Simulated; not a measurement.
# Sr4Si2S8, PBE: a self-consistent calculation at fixed positions

Program: an electronic-structure code (development build), plane waves with its own PAW datasets. The cell is a known structure type with other elements put in, at an estimated volume. It was generated, and needn't be a real material.

## Input

Lengths are in Å, energies in eV and positions fractional. Keys for the starting density, mixing and convergence are left out.

```yaml
crystal:
  lattice:
    - [-9.667464, 0.0, 0.0]
    - [0.0, -4.995551, 3.50924]
    - [0.0, 4.995551, 3.50924]
  atoms:
    - { symbol: Sr, position: [0.0, 0.20747, 0.20747] }
    - { symbol: Sr, position: [0.5, 0.20747, 0.20747] }
    - { symbol: Sr, position: [0.75, 0.47938, 0.85786] }
    - { symbol: Sr, position: [0.25, 0.85786, 0.47938] }
    - { symbol: Si, position: [0.75, 0.90394, 0.45694] }
    - { symbol: Si, position: [0.25, 0.45694, 0.90394] }
    - { symbol: S, position: [0.9438, 0.09856, 0.64564] }
    - { symbol: S, position: [0.0562, 0.64564, 0.09856] }
    - { symbol: S, position: [0.5562, 0.09856, 0.64564] }
    - { symbol: S, position: [0.4438, 0.64564, 0.09856] }
    - { symbol: S, position: [0.75, 0.5092, 0.3848] }
    - { symbol: S, position: [0.25, 0.3848, 0.5092] }
    - { symbol: S, position: [0.75, 0.9522, 0.0936] }
    - { symbol: S, position: [0.25, 0.0936, 0.9522] }
kpoints:
  mp_grid: { grid: [2, 3, 3], shift: [0.5, 0.5, 0.5] }
magnetization:
  spin_polarized: false
scf:
  occupations: { method: methfessel_paxton, width: 0.0257 }
  lower_state_search: "off"
hamiltonian:
  pseudopotentials: { kind: paw }
  xc: pbe
basis:
  ecutwfc: 420
```

## Result

- Free energy: -22685.3333 eV per cell, -1620.3809 eV per atom (its zero depends on the PAW datasets)
- Energy extrapolated to zero smearing: -22685.3333 eV per cell
- Valence electrons: 96
- k-points at the start of the run: 4
- Spin: not polarised

Electrons near each atom are the smooth valence density's integral over a sphere (radii in Å: Sr 1.40, Si 1.40, S 1.32). The spheres may overlap, only waves up to 11 Å⁻¹ are summed, and the values aren't ionic charges.

| Atom | Electrons |
|---|---|
| Sr 1 | 8.08 |
| Sr 2 | 8.08 |
| Sr 3 | 8.07 |
| Sr 4 | 8.07 |
| Si 5 | 3.35 |
| Si 6 | 3.35 |
| S 7 | 5.33 |
| S 8 | 5.33 |
| S 9 | 5.33 |
| S 10 | 5.33 |
| S 11 | 5.36 |
| S 12 | 5.36 |
| S 13 | 5.42 |
| S 14 | 5.42 |

Long-wave Fourier components of the smooth valence density, as its integral over the cell times exp(-iG·r), in electrons:

| h k l | d, Å | Re | Im |
|---|---|---|---|
| 0 0 1 | 5.743 | 3.10 | -11.2 |
| 0 1 0 | 5.743 | 3.10 | -11.2 |
| 0 1 -1 | 4.996 | -5.68 | 0.00 |
| 1 0 1 | 4.938 | -1.68 | 3.35 |
| 1 0 -1 | 4.938 | 1.68 | 3.35 |
| 1 1 0 | 4.938 | 1.68 | -3.35 |
| 1 -1 0 | 4.938 | -1.68 | -3.35 |
| 2 0 0 | 4.834 | -8.74 | 0.00 |
| 1 1 -1 | 4.438 | -6.83 | 0.00 |
| 1 -1 1 | 4.438 | 6.83 | 0.00 |
| 2 0 1 | 3.698 | 6.29 | -11.0 |
| 2 0 -1 | 3.698 | 6.29 | 11.0 |
| 2 1 0 | 3.698 | 6.29 | -11.0 |
| 2 -1 0 | 3.698 | 6.29 | 11.0 |

This state isn't known to be the ground state.
